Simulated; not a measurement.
# K2NaAlF6, BLYP: a self-consistent calculation at fixed positions

Program: an electronic-structure code (development build), plane waves with its own PAW datasets. The cell matches entry 9009341 of the Crystallography Open Database, at 0.991 times its volume per atom.

## Input

Lengths are in Å, energies in eV and positions fractional. Keys for the starting density, mixing and convergence are left out.

```yaml
crystal:
  lattice:
    - [0.0, 4.045336, 4.045336]
    - [4.045336, 0.0, 4.045336]
    - [4.045336, 4.045336, 0.0]
  atoms:
    - { symbol: K, position: [0.25, 0.25, 0.25] }
    - { symbol: K, position: [0.75, 0.75, 0.75] }
    - { symbol: Na, position: [0.5, 0.5, 0.5] }
    - { symbol: Al, position: [0.0, 0.0, 0.0] }
    - { symbol: F, position: [0.7775, 0.2225, 0.2225] }
    - { symbol: F, position: [0.2225, 0.7775, 0.2225] }
    - { symbol: F, position: [0.2225, 0.7775, 0.7775] }
    - { symbol: F, position: [0.7775, 0.2225, 0.7775] }
    - { symbol: F, position: [0.2225, 0.2225, 0.7775] }
    - { symbol: F, position: [0.7775, 0.7775, 0.2225] }
kpoints:
  mp_grid: { grid: [4, 4, 4], shift: [0.0, 0.0, 0.0] }
magnetization:
  spin_polarized: false
scf:
  occupations: { method: fermi_dirac }
  lower_state_search: "off"
hamiltonian:
  pseudopotentials: { kind: paw }
  xc: blyp
basis:
  ecutwfc: 420
```

## Result

- Free energy: -9997.9203 eV per cell, -999.7920 eV per atom (its zero depends on the PAW datasets)
- Energy extrapolated to zero smearing: -9997.9203 eV per cell
- Valence electrons: 72
- k-points at the start of the run: 8
- Spin: not polarised

Electrons near each atom are the smooth valence density's integral over a sphere (radii in Å: K 1.40, Na 1.40, Al 1.40, F 0.96). The spheres may overlap, only waves up to 11 Å⁻¹ are summed, and the values aren't ionic charges.

| Atom | Electrons |
|---|---|
| K 1 | 7.83 |
| K 2 | 7.83 |
| Na 3 | 8.52 |
| Al 4 | 4.88 |
| F 5 | 6.78 |
| F 6 | 6.78 |
| F 7 | 6.78 |
| F 8 | 6.78 |
| F 9 | 6.78 |
| F 10 | 6.78 |

Long-wave Fourier components of the smooth valence density, as its integral over the cell times exp(-iG·r), in electrons:

| h k l | d, Å | Re | Im |
|---|---|---|---|
| 0 0 1 | 4.671 | 0.27 | 0.00 |
| 0 1 0 | 4.671 | 0.27 | 0.00 |
| 1 0 0 | 4.671 | 0.27 | 0.00 |
| 1 1 1 | 4.671 | 0.27 | 0.00 |
| 0 1 1 | 4.045 | 9.01 | 0.00 |
| 1 0 1 | 4.045 | 9.01 | 0.00 |
| 1 1 0 | 4.045 | 9.01 | 0.00 |
| 0 1 -1 | 2.861 | 7.01 | 0.00 |
| 1 0 -1 | 2.861 | 7.01 | 0.00 |
| 1 1 2 | 2.861 | 7.01 | 0.00 |
| 1 2 1 | 2.861 | 7.01 | 0.00 |
| 1 -1 0 | 2.861 | 7.01 | 0.00 |
| 2 1 1 | 2.861 | 7.01 | 0.00 |
| 0 1 2 | 2.439 | -7.43 | 0.00 |

This state isn't known to be the ground state.
